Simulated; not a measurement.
# Mo2Te4, PBE: a self-consistent calculation at fixed positions

Program: an electronic-structure code (development build), plane waves with its own PAW datasets. The cell is disordered. It was generated, and needn't be a real material.

## Input

Lengths are in Å, energies in eV and positions fractional. Keys for the starting density, mixing and convergence are left out.

```yaml
crystal:
  lattice:
    - [4.780602, 0.073172, 0.381399]
    - [0.961052, 6.050646, -0.566288]
    - [0.195564, -0.280527, 5.88565]
  atoms:
    - { symbol: Mo, position: [0.977641, 0.234482, 0.723314] }
    - { symbol: Mo, position: [0.475582, 0.956886, 0.367372] }
    - { symbol: Te, position: [0.417798, 0.312765, 0.052023] }
    - { symbol: Te, position: [0.496618, 0.607516, 0.694576] }
    - { symbol: Te, position: [0.942492, 0.81855, 0.957874] }
    - { symbol: Te, position: [0.029842, 0.645616, 0.404047] }
kpoints:
  mp_grid: { grid: [4, 3, 3], shift: [0.5, 0.5, 0.0] }
magnetization:
  spin_polarized: false
scf:
  occupations: { method: fermi_dirac }
  lower_state_search: "off"
hamiltonian:
  pseudopotentials: { kind: paw }
  xc: pbe
basis:
  ecutwfc: 420
```

## Result

- Free energy: -37824.9454 eV per cell, -6304.1576 eV per atom (its zero depends on the PAW datasets)
- Energy extrapolated to zero smearing: -37824.7918 eV per cell
- Valence electrons: 92
- k-points at the start of the run: 18
- Spin: not polarised

Electrons near each atom are the smooth valence density's integral over a sphere (radii in Å: Mo 1.40, Te 1.40). The spheres may overlap, only waves up to 11 Å⁻¹ are summed, and the values aren't ionic charges.

| Atom | Electrons |
|---|---|
| Mo 1 | 12.16 |
| Mo 2 | 12.19 |
| Te 3 | 14.04 |
| Te 4 | 14.09 |
| Te 5 | 14.04 |
| Te 6 | 14.05 |

Long-wave Fourier components of the smooth valence density, as its integral over the cell times exp(-iG·r), in electrons:

| h k l | d, Å | Re | Im |
|---|---|---|---|
| 0 1 0 | 5.997 | -5.90 | 10.5 |
| 0 0 1 | 5.788 | 0.33 | 7.09 |
| 1 0 0 | 4.688 | 0.58 | -4.50 |
| 0 1 -1 | 4.530 | -1.21 | -2.39 |
| 1 1 0 | 4.068 | -3.29 | 12.7 |
| 1 0 1 | 3.913 | -5.83 | 6.50 |
| 0 1 1 | 3.876 | 6.38 | -17.5 |
| 1 0 -1 | 3.421 | 5.96 | -3.55 |
| 1 -1 0 | 3.406 | 6.91 | -4.26 |
| 1 1 1 | 3.349 | 22.5 | 36.3 |
| 1 1 -1 | 3.307 | -11.6 | -0.66 |
| 1 -1 1 | 3.210 | 6.03 | 5.09 |
| 0 2 0 | 2.998 | -14.0 | -1.94 |
| 0 0 2 | 2.894 | 3.67 | 6.65 |

This state isn't known to be the ground state.
